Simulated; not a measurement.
# Ge2Lu2Au2, r2SCAN: a self-consistent calculation at fixed positions

Program: an electronic-structure code (development build), plane waves with its own PAW datasets. The cell is strained, with displaced atoms. It was generated, and needn't be a real material.

## Input

Lengths are in Å, energies in eV and positions fractional. Keys for the starting density, mixing and convergence are left out.

```yaml
crystal:
  lattice:
    - [4.478681, 0.006264, 0.004085]
    - [-2.233916, 3.887748, 0.047547]
    - [0.006639, 0.093055, 7.200434]
  atoms:
    - { symbol: Ge, position: [0.325662, 0.65876, 0.287622] }
    - { symbol: Ge, position: [0.669708, 0.335902, 0.786062] }
    - { symbol: Lu, position: [0.994816, 0.99468, 0.995864] }
    - { symbol: Lu, position: [0.001093, 0.997971, 0.492072] }
    - { symbol: Au, position: [0.332598, 0.661765, 0.699983] }
    - { symbol: Au, position: [0.663581, 0.334069, 0.194342] }
kpoints:
  mp_grid: { grid: [5, 5, 3], shift: [0.0, 0.5, 0.0] }
magnetization:
  spin_polarized: false
scf:
  occupations: { method: fermi_dirac }
  lower_state_search: "off"
hamiltonian:
  pseudopotentials: { kind: paw }
  xc: r2scan
basis:
  ecutwfc: 500
```

## Result

- Free energy: -64425.0720 eV per cell, -10737.5120 eV per atom (its zero depends on the PAW datasets)
- Energy extrapolated to zero smearing: -64425.0598 eV per cell
- Valence electrons: 116
- k-points at the start of the run: 38
- Spin: not polarised

Electrons near each atom are the smooth valence density's integral over a sphere (radii in Å: Ge 1.40, Lu 1.40, Au 1.40). The spheres may overlap, only waves up to 11 Å⁻¹ are summed, and the values aren't ionic charges.

| Atom | Electrons |
|---|---|
| Ge 1 | 13.05 |
| Ge 2 | 13.05 |
| Lu 3 | 22.78 |
| Lu 4 | 22.76 |
| Au 5 | 18.02 |
| Au 6 | 18.02 |

Long-wave Fourier components of the smooth valence density, as the integral over the cell of the density times exp(-iG·r), in electrons:

| h k l | d, Å | Re | Im |
|---|---|---|---|
| 0 0 1 | 7.199 | 0.48 | -0.32 |
| 0 1 0 | 3.890 | 12.7 | 0.52 |
| 1 0 0 | 3.886 | 14.2 | 0.17 |
| 1 -1 0 | 3.877 | 14.3 | -0.35 |
| 0 0 2 | 3.599 | -2.70 | -4.22 |
| 0 1 1 | 3.460 | -3.99 | -11.6 |
| 1 0 1 | 3.440 | 3.07 | 11.8 |
| 1 -1 -1 | 3.429 | 3.99 | -10.8 |
| 1 0 -1 | 3.399 | -3.62 | 12.8 |
| 1 -1 1 | 3.397 | -4.23 | -11.8 |
| 0 1 -1 | 3.386 | 3.86 | -10.4 |
| 0 1 2 | 2.676 | 48.1 | 5.41 |
| 1 0 2 | 2.660 | 48.1 | 6.02 |
| 1 -1 -2 | 2.653 | 48.1 | -5.13 |

This state isn't known to be the ground state.
